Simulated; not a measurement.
# Mg2S6P2, PBE: a self-consistent calculation at fixed positions

Program: an electronic-structure code (development build), plane waves with its own PAW datasets. The cell is a known structure type with other elements put in, at an estimated volume. It was generated, and needn't be a real material.

## Input

Lengths are in Å, energies in eV and positions fractional. Keys for the starting density, mixing and convergence are left out.

```yaml
crystal:
  lattice:
    - [6.140373, 0.0, 0.0]
    - [-3.070187, 5.317722, 0.0]
    - [0.0, -3.545145, 6.454228]
  atoms:
    - { symbol: Mg, position: [0.16788, 0.33576, 0.50364] }
    - { symbol: Mg, position: [0.83212, 0.66424, 0.49636] }
    - { symbol: S, position: [0.41104, 0.15724, 0.24522] }
    - { symbol: S, position: [0.08798, 0.49902, 0.24522] }
    - { symbol: S, position: [0.7462, 0.83418, 0.24522] }
    - { symbol: S, position: [0.58896, 0.84276, 0.75478] }
    - { symbol: S, position: [0.91202, 0.50098, 0.75478] }
    - { symbol: S, position: [0.2538, 0.16582, 0.75478] }
    - { symbol: P, position: [0.44516, 0.89032, 0.33548] }
    - { symbol: P, position: [0.55484, 0.10968, 0.66452] }
kpoints:
  mp_grid: { grid: [4, 4, 3], shift: [0.0, 0.5, 0.0] }
magnetization:
  spin_polarized: false
scf:
  occupations: { method: cold, width: 0.042 }
  lower_state_search: "off"
hamiltonian:
  pseudopotentials: { kind: paw }
  xc: pbe
basis:
  ecutwfc: 420
```

## Result

- Free energy: -10778.7218 eV per cell, -1077.8722 eV per atom (its zero depends on the PAW datasets)
- Energy extrapolated to zero smearing: -10778.7218 eV per cell
- Valence electrons: 66
- k-points at the start of the run: 24
- Spin: not polarised

Electrons near each atom are the smooth valence density's integral over a sphere (radii in Å: Mg 1.40, S 1.32, P 1.39). The spheres may overlap, only waves up to 11 Å⁻¹ are summed, and the values aren't ionic charges.

| Atom | Electrons |
|---|---|
| Mg 1 | 8.94 |
| Mg 2 | 8.94 |
| S 3 | 5.38 |
| S 4 | 5.38 |
| S 5 | 5.38 |
| S 6 | 5.38 |
| S 7 | 5.38 |
| S 8 | 5.38 |
| P 9 | 5.30 |
| P 10 | 5.30 |

Long-wave Fourier components of the smooth valence density, as the integral over the cell of the density times exp(-iG·r), in electrons:

| h k l | d, Å | Re | Im |
|---|---|---|---|
| 0 0 1 | 6.454 | -20.9 | 0.00 |
| 0 1 -1 | 5.128 | 1.89 | 0.00 |
| 1 0 0 | 5.128 | 1.89 | 0.00 |
| 1 -1 0 | 5.128 | 1.89 | 0.00 |
| 0 1 0 | 4.661 | -3.22 | 0.00 |
| 1 0 -1 | 4.661 | -3.22 | 0.00 |
| 1 -1 1 | 4.661 | -3.22 | 0.00 |
| 0 1 -2 | 3.580 | -6.61 | 0.00 |
| 1 0 1 | 3.580 | -6.61 | 0.00 |
| 1 -1 -1 | 3.580 | -6.61 | 0.00 |
| 0 0 2 | 3.227 | -4.54 | 0.00 |
| 0 1 1 | 3.130 | 8.26 | 0.00 |
| 1 0 -2 | 3.130 | 8.26 | 0.00 |
| 1 -1 2 | 3.130 | 8.26 | 0.00 |

This state isn't known to be the ground state.
